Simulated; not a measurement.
# Np4, r2SCAN: a self-consistent calculation at fixed positions

Program: an electronic-structure code (development build), plane waves with its own PAW datasets. The cell matches entry 9008586 of the Crystallography Open Database, at 1.000 times its volume per atom.

## Input

Lengths are in Å, energies in eV and positions fractional. Keys for the starting density, mixing and convergence are left out.

```yaml
crystal:
  lattice:
    - [4.897, 0.0, 0.0]
    - [0.0, 4.897, 0.0]
    - [0.0, 0.0, 3.388]
  atoms:
    - { symbol: Np, position: [0.0, 0.0, 0.0] }
    - { symbol: Np, position: [0.5, 0.5, 0.0] }
    - { symbol: Np, position: [0.0, 0.5, 0.625] }
    - { symbol: Np, position: [0.5, 0.0, 0.375] }
kpoints:
  mp_grid: { grid: [4, 4, 5], shift: [0.5, 0.5, 0.0] }
magnetization:
  spin_polarized: false
scf:
  occupations: { method: fermi_dirac }
  lower_state_search: "off"
hamiltonian:
  pseudopotentials: { kind: paw }
  xc: r2scan
basis:
  ecutwfc: 500
```

## Result

- Free energy: -58286.5555 eV per cell, -14571.6389 eV per atom (its zero depends on the PAW datasets)
- Energy extrapolated to zero smearing: -58286.3461 eV per cell
- Valence electrons: 60
- k-points at the start of the run: 9
- Spin: not polarised

Electrons near each atom are the smooth valence density's integral over a sphere (radii in Å: Np 1.40). The spheres may overlap, only waves up to 11 Å⁻¹ are summed, and the values aren't ionic charges.

| Atom | Electrons |
|---|---|
| Np 1 | 12.73 |
| Np 2 | 12.73 |
| Np 3 | 12.72 |
| Np 4 | 12.72 |

Long-wave Fourier components of the smooth valence density, as the integral over the cell of the density times exp(-iG·r), in electrons:

| h k l | d, Å | Re | Im |
|---|---|---|---|
| 1 1 0 | 3.463 | 0.02 | 0.00 |
| 1 -1 0 | 3.463 | 0.02 | 0.00 |
| 0 0 1 | 3.388 | 4.63 | 0.00 |
| 0 1 1 | 2.786 | 0.00 | -8.30 |
| 0 1 -1 | 2.786 | 0.00 | 8.30 |
| 1 0 1 | 2.786 | 0.00 | 8.30 |
| 1 0 -1 | 2.786 | 0.00 | -8.30 |
| 0 2 0 | 2.449 | 17.8 | 0.00 |
| 2 0 0 | 2.449 | 17.8 | 0.00 |
| 1 1 1 | 2.422 | 14.8 | 0.00 |
| 1 1 -1 | 2.422 | 14.8 | 0.00 |
| 1 -1 1 | 2.422 | 14.8 | 0.00 |
| 1 -1 -1 | 2.422 | 14.8 | 0.00 |
| 0 2 1 | 1.984 | 1.59 | 0.00 |

This state isn't known to be the ground state.
